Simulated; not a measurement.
# Th2Rh4, PBEsol: a self-consistent calculation at fixed positions

Program: an electronic-structure code (development build), plane waves with its own PAW datasets. The cell is a known structure type with other elements put in, at an estimated volume. It was generated, and needn't be a real material.

## Input

Lengths are in Å, energies in eV and positions fractional. Keys for the starting density, mixing and convergence are left out.

```yaml
crystal:
  lattice:
    - [0.0, 3.807393, 3.807393]
    - [3.807393, 0.0, 3.807393]
    - [3.807393, 3.807393, 0.0]
  atoms:
    - { symbol: Th, position: [0.0, 0.0, 0.0] }
    - { symbol: Th, position: [0.25, 0.25, 0.25] }
    - { symbol: Rh, position: [0.625, 0.625, 0.625] }
    - { symbol: Rh, position: [0.125, 0.625, 0.625] }
    - { symbol: Rh, position: [0.625, 0.625, 0.125] }
    - { symbol: Rh, position: [0.625, 0.125, 0.625] }
kpoints:
  mp_grid: { grid: [4, 4, 4], shift: [0.0, 0.0, 0.0] }
magnetization:
  spin_polarized: false
scf:
  occupations: { method: fermi_dirac }
  lower_state_search: "off"
hamiltonian:
  pseudopotentials: { kind: paw }
  xc: pbesol
basis:
  ecutwfc: 420
```

## Result

- Free energy: -51471.7950 eV per cell, -8578.6325 eV per atom (its zero depends on the PAW datasets)
- Energy extrapolated to zero smearing: -51471.7044 eV per cell
- Valence electrons: 92
- k-points at the start of the run: 8
- Spin: not polarised

Electrons near each atom are the smooth valence density's integral over a sphere (radii in Å: Th 1.40, Rh 1.40). The spheres may overlap, only waves up to 11 Å⁻¹ are summed, and the values aren't ionic charges.

| Atom | Electrons |
|---|---|
| Th 1 | 8.70 |
| Th 2 | 8.70 |
| Rh 3 | 16.42 |
| Rh 4 | 16.42 |
| Rh 5 | 16.42 |
| Rh 6 | 16.42 |

Long-wave Fourier components of the smooth valence density, as the integral over the cell of the density times exp(-iG·r), in electrons:

| h k l | d, Å | Re | Im |
|---|---|---|---|
| 0 0 1 | 4.396 | -12.4 | 12.4 |
| 0 1 0 | 4.396 | -12.4 | 12.4 |
| 1 0 0 | 4.396 | -12.4 | 12.4 |
| 1 1 1 | 4.396 | -12.4 | -12.4 |
| 0 1 -1 | 2.692 | 5.83 | 0.00 |
| 1 0 -1 | 2.692 | 5.83 | 0.00 |
| 1 1 2 | 2.692 | 5.83 | 0.00 |
| 1 2 1 | 2.692 | 5.83 | 0.00 |
| 1 -1 0 | 2.692 | 5.83 | 0.00 |
| 2 1 1 | 2.692 | 5.83 | 0.00 |
| 0 1 2 | 2.296 | 13.3 | 13.3 |
| 0 2 1 | 2.296 | 13.3 | 13.3 |
| 1 0 2 | 2.296 | 13.3 | 13.3 |
| 1 1 -1 | 2.296 | 13.3 | -13.3 |

This state isn't known to be the ground state.
